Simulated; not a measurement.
# Li2La2Ti2O8, a composed functional: a self-consistent calculation at fixed positions

Program: an electronic-structure code (development build), plane waves with its own PAW datasets. The cell is a slab in vacuum. It was generated, and needn't be a real material.

## Input

Lengths are in Å, energies in eV and positions fractional. Keys for the starting density, mixing and convergence are left out.

```yaml
crystal:
  lattice:
    - [12.210832, 0.0, 0.0]
    - [-0.065865, 4.045378, 0.0]
    - [0.0, 0.0, 10.787839]
  atoms:
    - { symbol: Li, position: [0.992404, 0.007844, 0.101548] }
    - { symbol: Li, position: [0.013381, 0.467256, 0.253553] }
    - { symbol: La, position: [0.385525, 0.948383, 0.264138] }
    - { symbol: La, position: [0.609804, 0.431876, 0.082819] }
    - { symbol: Ti, position: [0.811245, 0.985685, 0.241511] }
    - { symbol: Ti, position: [0.199823, 0.470395, 0.083559] }
    - { symbol: O, position: [0.761675, 0.953423, 0.083483] }
    - { symbol: O, position: [0.75727, 0.45938, 0.262169] }
    - { symbol: O, position: [0.259785, 0.458436, 0.253158] }
    - { symbol: O, position: [0.243254, 0.969018, 0.081386] }
    - { symbol: O, position: [0.591769, 0.977661, 0.272778] }
    - { symbol: O, position: [0.417178, 0.490424, 0.082155] }
    - { symbol: O, position: [0.955796, 0.005705, 0.264533] }
    - { symbol: O, position: [0.055791, 0.467176, 0.10463] }
kpoints:
  mp_grid: { grid: [2, 5, 1], shift: [0.5, 0.0, 0.0] }
magnetization:
  spin_polarized: false
scf:
  occupations: { method: fermi_dirac }
  lower_state_search: "off"
hamiltonian:
  pseudopotentials: { kind: paw }
  xc: { exchange: r2scan, correlation: pbesol }
basis:
  ecutwfc: 500
```

## Result

- Free energy: -22550.2011 eV per cell, -1610.7287 eV per atom (its zero depends on the PAW datasets)
- Energy extrapolated to zero smearing: -22550.2010 eV per cell
- Valence electrons: 100
- k-points at the start of the run: 5
- Spin: not polarised

Electrons near each atom are the smooth valence density's integral over a sphere (radii in Å: Li 1.40, La 1.40, Ti 1.40, O 0.95). The spheres may overlap, only waves up to 11 Å⁻¹ are summed, and the values aren't ionic charges.

| Atom | Electrons |
|---|---|
| Li 1 | 3.28 |
| Li 2 | 3.67 |
| La 3 | 8.06 |
| La 4 | 8.07 |
| Ti 5 | 11.65 |
| Ti 6 | 11.37 |
| O 7 | 5.68 |
| O 8 | 5.61 |
| O 9 | 5.65 |
| O 10 | 5.63 |
| O 11 | 5.51 |
| O 12 | 5.57 |
| O 13 | 5.77 |
| O 14 | 5.79 |

Long-wave Fourier components of the smooth valence density, as the integral over the cell of the density times exp(-iG·r), in electrons:

| h k l | d, Å | Re | Im |
|---|---|---|---|
| 1 0 0 | 12.209 | -0.16 | -0.62 |
| 0 0 1 | 10.788 | 38.6 | -72.8 |
| 1 0 1 | 8.084 | 4.17 | -9.40 |
| 1 0 -1 | 8.084 | -3.60 | -6.72 |
| 2 0 0 | 6.105 | -16.3 | 1.63 |
| 0 0 2 | 5.394 | -22.6 | -33.6 |
| 2 0 1 | 5.313 | -1.80 | 2.41 |
| 2 0 -1 | 5.313 | -14.6 | -19.8 |
| 1 0 2 | 4.934 | -10.7 | -15.3 |
| 1 0 -2 | 4.934 | 5.29 | -9.41 |
| 3 0 0 | 4.070 | 0.80 | 0.86 |
| 0 1 0 | 4.045 | 0.50 | -2.96 |
| 2 0 2 | 4.042 | -5.94 | -7.12 |
| 2 0 -2 | 4.042 | 9.87 | -21.4 |

This state isn't known to be the ground state.
